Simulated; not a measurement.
# TiEuH3, r2SCAN: a self-consistent calculation at fixed positions

Program: an electronic-structure code (development build), plane waves with its own PAW datasets. The cell is a known structure type with other elements put in, at an estimated volume. It was generated, and needn't be a real material.

## Input

Lengths are in Å, energies in eV and positions fractional. Keys for the starting density, mixing and convergence are left out.

```yaml
crystal:
  lattice:
    - [3.7689282, 0.0, 0.0]
    - [0.0, 3.7689282, 0.0]
    - [0.0, 0.0, 3.7689282]
  atoms:
    - { symbol: Ti, position: [0.0, 0.0, 0.0] }
    - { symbol: Eu, position: [0.5, 0.5, 0.5] }
    - { symbol: H, position: [0.5, 0.0, 0.0] }
    - { symbol: H, position: [0.0, 0.5, 0.0] }
    - { symbol: H, position: [0.0, 0.0, 0.5] }
kpoints:
  mp_grid: { grid: [5, 5, 5], shift: [0.0, 0.0, 0.0] }
magnetization:
  spin_polarized: true
scf:
  occupations: { method: fermi_dirac }
hamiltonian:
  pseudopotentials: { kind: paw }
  xc: r2scan
basis:
  ecutwfc: 500
```

## Result

- Free energy: -11334.6449 eV per cell, -2266.9290 eV per atom (its zero depends on the PAW datasets)
- Energy extrapolated to zero smearing: -11334.6168 eV per cell
- Valence electrons: 32
- k-points at the start of the run: 10
- Spin: collinear
- Total spin moment of the cell: about 9.4 μB

Electrons near each atom are the smooth valence density's integral over a sphere (radii in Å: Ti 1.40, Eu 1.40, H 0.66). The spheres may overlap, only waves up to 11 Å⁻¹ are summed, and the values aren't ionic charges. The spin moments are the program's own, from other spheres that don't overlap.

| Atom | Electrons | Spin moment, μB |
|---|---|---|
| Ti 1 | 11.17 | 1.01 |
| Eu 2 | 14.92 | 6.84 |
| H 3 | 0.71 | 0.00 |
| H 4 | 0.71 | 0.00 |
| H 5 | 0.71 | 0.00 |

Long-wave Fourier components of the smooth valence density, as its integral over the cell times exp(-iG·r), in electrons:

| h k l | d, Å | Re | Im |
|---|---|---|---|
| 0 0 1 | 3.769 | -2.17 | 0.00 |
| 0 1 0 | 3.769 | -2.17 | 0.00 |
| 1 0 0 | 3.769 | -2.17 | 0.00 |
| 0 1 1 | 2.665 | 14.7 | 0.00 |
| 0 1 -1 | 2.665 | 14.7 | 0.00 |
| 1 0 1 | 2.665 | 14.7 | 0.00 |
| 1 0 -1 | 2.665 | 14.7 | 0.00 |
| 1 1 0 | 2.665 | 14.7 | 0.00 |
| 1 -1 0 | 2.665 | 14.7 | 0.00 |
| 1 1 1 | 2.176 | -3.05 | 0.00 |
| 1 1 -1 | 2.176 | -3.05 | 0.00 |
| 1 -1 1 | 2.176 | -3.05 | 0.00 |
| 1 -1 -1 | 2.176 | -3.05 | 0.00 |
| 0 0 2 | 1.885 | 11.2 | 0.00 |

This state isn't known to be the ground state.
